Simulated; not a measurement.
# ClNi, PBE0: a self-consistent calculation at fixed positions

Program: an electronic-structure code (development build), plane waves with its own PAW datasets. The cell is a known structure type with other elements put in, at an estimated volume. It was generated, and needn't be a real material.

## Input

Lengths are in Å, energies in eV and positions fractional. Keys for the starting density, mixing and convergence are left out.

```yaml
crystal:
  lattice:
    - [0.0, 2.60453877, 2.60453877]
    - [2.60453877, 0.0, 2.60453877]
    - [2.60453877, 2.60453877, 0.0]
  atoms:
    - { symbol: Cl, position: [0.0, 0.0, 0.0] }
    - { symbol: Ni, position: [0.5, 0.5, 0.5], spin: 2.0 }
kpoints:
  mp_grid: { grid: [6, 6, 6], shift: [0, 0, 0] }
magnetization:
  spin_polarized: true
scf:
  occupations: { method: fermi_dirac }
hamiltonian:
  pseudopotentials: { kind: paw }
  xc: pbe0
basis:
  ecutwfc: 420
```

## Result

- Free energy: -6919.1717 eV per cell, -3459.5859 eV per atom (its zero depends on the PAW datasets)
- Energy extrapolated to zero smearing: -6919.1717 eV per cell
- Valence electrons: 25
- k-points at the start of the run: 16
- Spin: collinear
- Total spin moment of the cell: about 1.0 μB

Electrons near each atom are the smooth valence density's integral over a sphere (radii in Å: Cl 1.28, Ni 1.38). The spheres may overlap, only waves up to 11 Å⁻¹ are summed, and the values aren't ionic charges. The spin moments are the program's own, from other spheres that don't overlap.

| Atom | Electrons | Spin moment, μB |
|---|---|---|
| Cl 1 | 6.26 | 0.03 |
| Ni 2 | 17.13 | 0.97 |

Long-wave Fourier components of the smooth valence density, as its integral over the cell times exp(-iG·r), in electrons:

| h k l | d, Å | Re | Im |
|---|---|---|---|
| 0 0 1 | 3.007 | -10.2 | 0.00 |
| 0 1 0 | 3.007 | -10.2 | 0.00 |
| 1 0 0 | 3.007 | -10.2 | 0.00 |
| 1 1 1 | 3.007 | -10.2 | 0.00 |
| 0 1 1 | 2.604 | 15.4 | 0.00 |
| 1 0 1 | 2.604 | 15.4 | 0.00 |
| 1 1 0 | 2.604 | 15.6 | 0.00 |
| 0 1 -1 | 1.842 | 11.0 | 0.00 |
| 1 0 -1 | 1.842 | 11.0 | 0.00 |
| 1 1 2 | 1.842 | 10.8 | 0.00 |
| 1 2 1 | 1.842 | 11.0 | 0.00 |
| 1 -1 0 | 1.842 | 10.8 | 0.00 |
| 2 1 1 | 1.842 | 11.0 | 0.00 |
| 0 1 2 | 1.571 | -8.03 | 0.00 |

This state isn't known to be the ground state.
